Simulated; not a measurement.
# Mg2Ge2Ba, PBE: a self-consistent calculation at fixed positions

Program: an electronic-structure code (development build), plane waves with its own PAW datasets. The cell is a known structure type with other elements put in, at an estimated volume. It was generated, and needn't be a real material.

## Input

Lengths are in Å, energies in eV and positions fractional. Keys for the starting density, mixing and convergence are left out.

```yaml
crystal:
  lattice:
    - [2.21834, 3.842277, 0.0]
    - [-2.21834, 3.842277, 0.0]
    - [0.0, 0.0, 7.533985]
  atoms:
    - { symbol: Mg, position: [0.3333, 0.3334, 0.6247] }
    - { symbol: Mg, position: [0.6667, 0.6666, 0.3753] }
    - { symbol: Ge, position: [0.3333, 0.3334, 0.268] }
    - { symbol: Ge, position: [0.6667, 0.6666, 0.732] }
    - { symbol: Ba, position: [0.0, 0.0, 0.0] }
kpoints:
  mp_grid: { grid: [5, 5, 3], shift: [0.0, 0.0, 0.0] }
magnetization:
  spin_polarized: false
scf:
  occupations: { method: methfessel_paxton, width: 0.2051 }
  lower_state_search: "off"
hamiltonian:
  pseudopotentials: { kind: paw }
  xc: pbe
basis:
  ecutwfc: 420
```

## Result

- Free energy: -18388.2348 eV per cell, -3677.6470 eV per atom (its zero depends on the PAW datasets)
- Energy extrapolated to zero smearing: -18388.2343 eV per cell
- Valence electrons: 58
- k-points at the start of the run: 24
- Spin: not polarised

Electrons near each atom are the smooth valence density's integral over a sphere (radii in Å: Mg 1.40, Ge 1.40, Ba 1.40). The spheres may overlap, only waves up to 11 Å⁻¹ are summed, and the values aren't ionic charges.

| Atom | Electrons |
|---|---|
| Mg 1 | 9.03 |
| Mg 2 | 9.03 |
| Ge 3 | 12.99 |
| Ge 4 | 12.99 |
| Ba 5 | 7.47 |

Long-wave Fourier components of the smooth valence density, as the integral over the cell of the density times exp(-iG·r), in electrons:

| h k l | d, Å | Re | Im |
|---|---|---|---|
| 0 0 1 | 7.534 | -7.91 | 0.00 |
| 0 1 0 | 3.842 | -13.9 | 0.00 |
| 1 0 0 | 3.842 | -13.8 | 0.00 |
| 1 1 0 | 3.842 | -13.8 | 0.00 |
| 0 0 2 | 3.767 | -16.4 | 0.00 |
| 0 1 1 | 3.423 | 1.93 | 0.00 |
| 0 1 -1 | 3.423 | 19.5 | 0.00 |
| 1 0 1 | 3.423 | 1.92 | 0.00 |
| 1 0 -1 | 3.423 | 19.5 | 0.00 |
| 1 1 1 | 3.423 | 19.5 | 0.00 |
| 1 1 -1 | 3.423 | 1.92 | 0.00 |
| 0 1 2 | 2.690 | 3.36 | 0.00 |
| 0 1 -2 | 2.690 | 19.7 | 0.00 |
| 1 0 2 | 2.690 | 3.34 | 0.00 |

This state isn't known to be the ground state.
